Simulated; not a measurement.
# SnNiTm, PBE: a self-consistent calculation at fixed positions

Program: an electronic-structure code (development build), plane waves with its own PAW datasets. The cell is a known structure type with other elements put in, at an estimated volume. It was generated, and needn't be a real material.

## Input

Lengths are in Å, energies in eV and positions fractional. Keys for the starting density, mixing and convergence are left out.

```yaml
crystal:
  lattice:
    - [0.0, 3.129817, 3.129817]
    - [3.129817, 0.0, 3.129817]
    - [3.129817, 3.129817, 0.0]
  atoms:
    - { symbol: Sn, position: [0.0, 0.0, 0.0] }
    - { symbol: Ni, position: [0.25, 0.25, 0.25] }
    - { symbol: Tm, position: [0.5, 0.5, 0.5] }
kpoints:
  mp_grid: { grid: [5, 5, 5], shift: [0.0, 0.0, 0.0] }
magnetization:
  spin_polarized: false
scf:
  occupations: { method: gaussian, width: 0.0777 }
  lower_state_search: "off"
hamiltonian:
  pseudopotentials: { kind: paw }
  xc: pbe
basis:
  ecutwfc: 420
```

## Result

- Free energy: -24776.3895 eV per cell, -8258.7965 eV per atom (its zero depends on the PAW datasets)
- Energy extrapolated to zero smearing: -24776.3680 eV per cell
- Valence electrons: 55
- k-points at the start of the run: 10
- Spin: not polarised

Electrons near each atom are the smooth valence density's integral over a sphere (radii in Å: Sn 1.40, Ni 1.38, Tm 1.40). The spheres may overlap, only waves up to 11 Å⁻¹ are summed, and the values aren't ionic charges.

| Atom | Electrons |
|---|---|
| Sn 1 | 12.50 |
| Ni 2 | 17.82 |
| Tm 3 | 21.08 |

Long-wave Fourier components of the smooth valence density, as the integral over the cell of the density times exp(-iG·r), in electrons:

| h k l | d, Å | Re | Im |
|---|---|---|---|
| 0 0 1 | 3.614 | -7.93 | -14.8 |
| 0 1 0 | 3.614 | -7.93 | -14.8 |
| 1 0 0 | 3.614 | -7.93 | -14.8 |
| 1 1 1 | 3.614 | -7.93 | 14.8 |
| 0 1 1 | 3.130 | 10.7 | 0.00 |
| 1 0 1 | 3.130 | 10.7 | 0.00 |
| 1 1 0 | 3.130 | 10.7 | 0.00 |
| 0 1 -1 | 2.213 | 30.0 | 0.00 |
| 1 0 -1 | 2.213 | 30.0 | 0.00 |
| 1 1 2 | 2.213 | 30.0 | 0.00 |
| 1 2 1 | 2.213 | 30.0 | 0.00 |
| 1 -1 0 | 2.213 | 30.0 | 0.00 |
| 2 1 1 | 2.213 | 30.0 | 0.00 |
| 0 1 2 | 1.887 | -6.17 | 9.89 |

This state isn't known to be the ground state. Spin polarisation was switched off, and a magnetic state may lie much lower.
